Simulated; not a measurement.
# PtSnHf, r2SCAN: a self-consistent calculation at fixed positions

Program: an electronic-structure code (development build), plane waves with its own PAW datasets. The cell is strained, with displaced atoms. It was generated, and needn't be a real material.

## Input

Lengths are in Å, energies in eV and positions fractional. Keys for the starting density, mixing and convergence are left out.

```yaml
crystal:
  lattice:
    - [0.037357, 3.233132, 3.25105]
    - [3.296161, 0.011322, 3.277085]
    - [3.284267, 3.247274, 0.023215]
  atoms:
    - { symbol: Pt, position: [0.48581, 0.540521, 0.414399] }
    - { symbol: Sn, position: [0.049605, 0.004446, 0.893039] }
    - { symbol: Hf, position: [0.251397, 0.290082, 0.233421] }
kpoints:
  mp_grid: { grid: [5, 5, 5], shift: [0.0, 0.5, 0.0] }
magnetization:
  spin_polarized: false
scf:
  occupations: { method: fermi_dirac }
  lower_state_search: "off"
hamiltonian:
  pseudopotentials: { kind: paw }
  xc: r2scan
basis:
  ecutwfc: 500
```

## Result

- Free energy: -34308.4409 eV per cell, -11436.1470 eV per atom (its zero depends on the PAW datasets)
- Energy extrapolated to zero smearing: -34308.4152 eV per cell
- Valence electrons: 58
- k-points at the start of the run: 63
- Spin: not polarised

Electrons near each atom are the smooth valence density's integral over a sphere (radii in Å: Pt 1.40, Sn 1.40, Hf 1.40). The spheres may overlap, only waves up to 11 Å⁻¹ are summed, and the values aren't ionic charges.

| Atom | Electrons |
|---|---|
| Pt 1 | 17.01 |
| Sn 2 | 12.50 |
| Hf 3 | 24.18 |

Long-wave Fourier components of the smooth valence density, as the integral over the cell of the density times exp(-iG·r), in electrons:

| h k l | d, Å | Re | Im |
|---|---|---|---|
| 1 1 1 | 3.783 | 0.19 | 17.9 |
| 0 1 0 | 3.766 | -7.81 | -16.1 |
| 0 0 1 | 3.748 | -1.58 | -20.2 |
| 1 0 0 | 3.726 | -3.83 | -23.7 |
| 0 1 1 | 3.271 | 0.11 | 11.3 |
| 1 1 0 | 3.252 | 2.08 | -0.11 |
| 1 0 1 | 3.235 | -0.63 | 8.22 |
| 1 2 1 | 2.324 | 27.1 | -2.78 |
| 1 1 2 | 2.309 | 22.3 | 10.9 |
| 0 1 -1 | 2.294 | 23.3 | -14.5 |
| 2 1 1 | 2.292 | 27.2 | 1.36 |
| 1 -1 0 | 2.291 | 27.0 | 4.31 |
| 1 0 -1 | 2.289 | 24.4 | -10.1 |
| 1 2 2 | 1.982 | -5.71 | -11.0 |

This state isn't known to be the ground state.
